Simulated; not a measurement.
# V2F4, PBE0: a self-consistent calculation at fixed positions

Program: an electronic-structure code (development build), plane waves with its own PAW datasets. The cell is a known structure type with other elements put in, at an estimated volume. It was generated, and needn't be a real material.

## Input

Lengths are in Å, energies in eV and positions fractional. Keys for the starting density, mixing and convergence are left out.

```yaml
crystal:
  lattice:
    - [4.841131, 0.0, 0.0]
    - [0.0, 4.841131, 0.0]
    - [0.0, 0.0, 3.287983]
  atoms:
    - { symbol: V, position: [0.0, 0.0, 0.0] }
    - { symbol: V, position: [0.5, 0.5, 0.5] }
    - { symbol: F, position: [0.305, 0.305, 0.0] }
    - { symbol: F, position: [0.195, 0.805, 0.5] }
    - { symbol: F, position: [0.695, 0.695, 0.0] }
    - { symbol: F, position: [0.805, 0.195, 0.5] }
kpoints:
  mp_grid: { grid: [2, 2, 4], shift: [0, 0, 0] }
magnetization:
  spin_polarized: false
scf:
  occupations: { method: fermi_dirac }
hamiltonian:
  pseudopotentials: { kind: paw }
  xc: pbe0
basis:
  ecutwfc: 420
```

## Result

The hybrid ran on the mesh above. Its free energy and density were then corrected to a 4×4×6 mesh, by adding the change that a PBE run showed between the two meshes.

- Free energy: -9056.3445 eV per cell, -1509.3908 eV per atom (its zero depends on the PAW datasets)
- Valence electrons: 54
- k-points at the start of the run: 9
- Spin: not polarised

Electrons near each atom are the smooth valence density's integral over a sphere (radii in Å: V 1.40, F 0.96). The spheres may overlap, only waves up to 11 Å⁻¹ are summed, and the values aren't ionic charges.

| Atom | Electrons |
|---|---|
| V 1 | 12.07 |
| V 2 | 12.07 |
| F 3 | 6.77 |
| F 4 | 6.77 |
| F 5 | 6.77 |
| F 6 | 6.77 |

Long-wave Fourier components of the smooth valence density, as its integral over the cell times exp(-iG·r), in electrons:

| h k l | d, Å | Re | Im |
|---|---|---|---|
| 1 1 0 | 3.423 | 20.7 | 0.00 |
| 1 -1 0 | 3.423 | 20.7 | 0.00 |
| 0 1 1 | 2.720 | 8.39 | 0.00 |
| 0 1 -1 | 2.720 | 8.39 | 0.00 |
| 1 0 1 | 2.720 | 8.39 | 0.00 |
| 1 0 -1 | 2.720 | 8.39 | 0.00 |
| 0 2 0 | 2.421 | -0.61 | 0.00 |
| 2 0 0 | 2.421 | -0.61 | 0.00 |
| 1 1 1 | 2.371 | -16.6 | 0.00 |
| 1 1 -1 | 2.371 | -16.6 | 0.00 |
| 1 -1 1 | 2.371 | 16.6 | 0.00 |
| 1 -1 -1 | 2.371 | 16.6 | 0.00 |
| 1 2 0 | 2.165 | 10.4 | 0.00 |
| 1 -2 0 | 2.165 | -10.4 | 0.00 |

A later search on this cell and these settings reached a state 154 meV per atom lower, so the state above isn't the ground state.
